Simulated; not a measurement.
# TmInNi4, PBE with spin-orbit coupling: a self-consistent calculation at fixed positions

Program: an electronic-structure code (development build), plane waves with its own PAW datasets. The cell is strained, with displaced atoms. It was generated, and needn't be a real material.

## Input

Lengths are in Å, energies in eV and positions fractional. Keys for the starting density, mixing and convergence are left out.

```yaml
crystal:
  lattice:
    - [0.060452, 3.47331, 3.418253]
    - [3.492127, 0.00897, 3.469735]
    - [3.583594, 3.616259, -0.082497]
  atoms:
    - { symbol: Tm, position: [0.767798, 0.716679, 0.770475], spin: 2, spin_axis: [0.7038, 0.71021, -0.0162] }
    - { symbol: In, position: [0.995772, 0.982278, 0.981952] }
    - { symbol: Ni, position: [0.390316, 0.352956, 0.381666], spin: -2, spin_axis: [0.7038, 0.71021, -0.0162] }
    - { symbol: Ni, position: [0.868812, 0.383465, 0.376868], spin: 2, spin_axis: [0.7038, 0.71021, -0.0162] }
    - { symbol: Ni, position: [0.388314, 0.380927, 0.858936], spin: -2, spin_axis: [0.7038, 0.71021, -0.0162] }
    - { symbol: Ni, position: [0.393511, 0.861483, 0.338754], spin: 2, spin_axis: [0.7038, 0.71021, -0.0162] }
kpoints:
  mp_grid: { grid: [5, 5, 4], shift: [0.5, 0.5, 0.0] }
magnetization:
  noncollinear: true
  spin_orbit: true
scf:
  occupations: { method: fermi_dirac }
hamiltonian:
  pseudopotentials: { kind: paw_fr }
  xc: pbe
basis:
  ecutwfc: 420
```

## Result

- Free energy: -41888.4123 eV per cell, -6981.4020 eV per atom (its zero depends on the PAW datasets)
- Energy extrapolated to zero smearing: -41888.2436 eV per cell
- Valence electrons: 108
- k-points at the start of the run: 100
- Spin: spinor wavefunctions
- Total spin moment of the cell: about (0.1, 1.2, -0.1) μB

Electrons near each atom are the smooth valence density's integral over a sphere (radii in Å: Tm 1.40, In 1.40, Ni 1.38). The spheres may overlap, only waves up to 11 Å⁻¹ are summed, and the values aren't ionic charges. The spin moments are the program's own, under a smooth weight round each atom that overlaps its neighbours', so an atom can show some of a neighbour's spin and they needn't add up to the total.

| Atom | Electrons | Spin moment (x, y, z), μB |
|---|---|---|
| Tm 1 | 21.01 | 0.10, 1.07, -0.14 |
| In 2 | 11.56 | 0.00, 0.00, 0.00 |
| Ni 3 | 17.79 | 0.00, 0.02, 0.00 |
| Ni 4 | 17.86 | 0.00, 0.02, 0.00 |
| Ni 5 | 17.84 | 0.00, 0.03, 0.00 |
| Ni 6 | 17.84 | 0.00, 0.03, 0.00 |

Long-wave Fourier components of the smooth valence density, as its integral over the cell times exp(-iG·r), in electrons:

| h k l | d, Å | Re | Im |
|---|---|---|---|
| 0 0 1 | 4.175 | -8.98 | -3.03 |
| 1 1 1 | 4.047 | -14.6 | 3.97 |
| 0 1 0 | 4.034 | -16.5 | -2.31 |
| 1 0 0 | 3.956 | -13.7 | 0.42 |
| 1 0 1 | 3.536 | -7.09 | 5.08 |
| 0 1 1 | 3.505 | -3.71 | 1.17 |
| 1 1 0 | 3.483 | -8.03 | -0.60 |
| 1 1 2 | 2.544 | 18.8 | 4.22 |
| 0 1 -1 | 2.530 | 19.7 | 9.84 |
| 1 0 -1 | 2.480 | 19.5 | -3.48 |
| 1 2 1 | 2.461 | 19.8 | -2.11 |
| 1 -1 0 | 2.438 | 19.0 | -6.90 |
| 2 1 1 | 2.436 | 19.3 | 0.44 |
| 1 0 2 | 2.178 | 17.9 | -23.5 |

This state isn't known to be the ground state. An open f shell has many self-consistent states, and a run often ends in a higher one.
